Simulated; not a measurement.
# SnCs2F6, a composed functional: a self-consistent calculation at fixed positions

Program: an electronic-structure code (development build), plane waves with its own PAW datasets. The cell is a known structure type with other elements put in, at an estimated volume. It was generated, and needn't be a real material.

## Input

Lengths are in Å, energies in eV and positions fractional. Keys for the starting density, mixing and convergence are left out.

```yaml
crystal:
  lattice:
    - [6.436309, 0.0, 0.0]
    - [-3.218155, 5.57401, 0.0]
    - [0.0, 0.0, 5.164226]
  atoms:
    - { symbol: Sn, position: [0.0, 0.0, 0.5] }
    - { symbol: Cs, position: [0.6667, 0.3333, 0.19957] }
    - { symbol: Cs, position: [0.3333, 0.6667, 0.80043] }
    - { symbol: F, position: [0.1497, 0.2995, 0.2862] }
    - { symbol: F, position: [0.7005, 0.8502, 0.2862] }
    - { symbol: F, position: [0.1498, 0.8503, 0.2862] }
    - { symbol: F, position: [0.2995, 0.1497, 0.7138] }
    - { symbol: F, position: [0.8502, 0.7005, 0.7138] }
    - { symbol: F, position: [0.8503, 0.1498, 0.7138] }
kpoints:
  mp_grid: { grid: [3, 3, 4], shift: [0.0, 0.0, 0.0] }
magnetization:
  spin_polarized: false
scf:
  occupations: { method: tetrahedron }
  lower_state_search: "off"
hamiltonian:
  pseudopotentials: { kind: paw }
  xc: { exchange: r2scan, correlation: pbe }
basis:
  ecutwfc: 500
```

## Result

- Free energy: -22277.6855 eV per cell, -2475.2984 eV per atom (its zero depends on the PAW datasets)
- Valence electrons: 74
- k-points at the start of the run: 14
- Spin: not polarised

Electrons near each atom are the smooth valence density's integral over a sphere (radii in Å: Sn 1.40, Cs 1.40, F 0.96). The spheres may overlap, only waves up to 11 Å⁻¹ are summed, and the values aren't ionic charges.

| Atom | Electrons |
|---|---|
| Sn 1 | 12.69 |
| Cs 2 | 6.69 |
| Cs 3 | 6.69 |
| F 4 | 6.76 |
| F 5 | 6.76 |
| F 6 | 6.76 |
| F 7 | 6.76 |
| F 8 | 6.76 |
| F 9 | 6.76 |

Long-wave Fourier components of the smooth valence density, as its integral over the cell times exp(-iG·r), in electrons:

| h k l | d, Å | Re | Im |
|---|---|---|---|
| 0 1 0 | 5.574 | 16.6 | 0.00 |
| 1 0 0 | 5.574 | 16.6 | 0.00 |
| 1 -1 0 | 5.574 | 16.6 | 0.00 |
| 0 0 1 | 5.164 | -16.1 | 0.00 |
| 0 1 1 | 3.788 | -12.4 | 0.00 |
| 0 1 -1 | 3.788 | -13.8 | 0.00 |
| 1 0 1 | 3.788 | -13.8 | 0.00 |
| 1 0 -1 | 3.788 | -12.4 | 0.00 |
| 1 -1 1 | 3.788 | -12.4 | 0.00 |
| 1 -1 -1 | 3.788 | -13.8 | 0.00 |
| 1 1 0 | 3.218 | 4.90 | -0.01 |
| 2 -1 0 | 3.218 | 4.90 | 0.01 |
| 1 -2 0 | 3.218 | 4.90 | -0.01 |
| 0 2 0 | 2.787 | -10.2 | 0.00 |

This state isn't known to be the ground state.
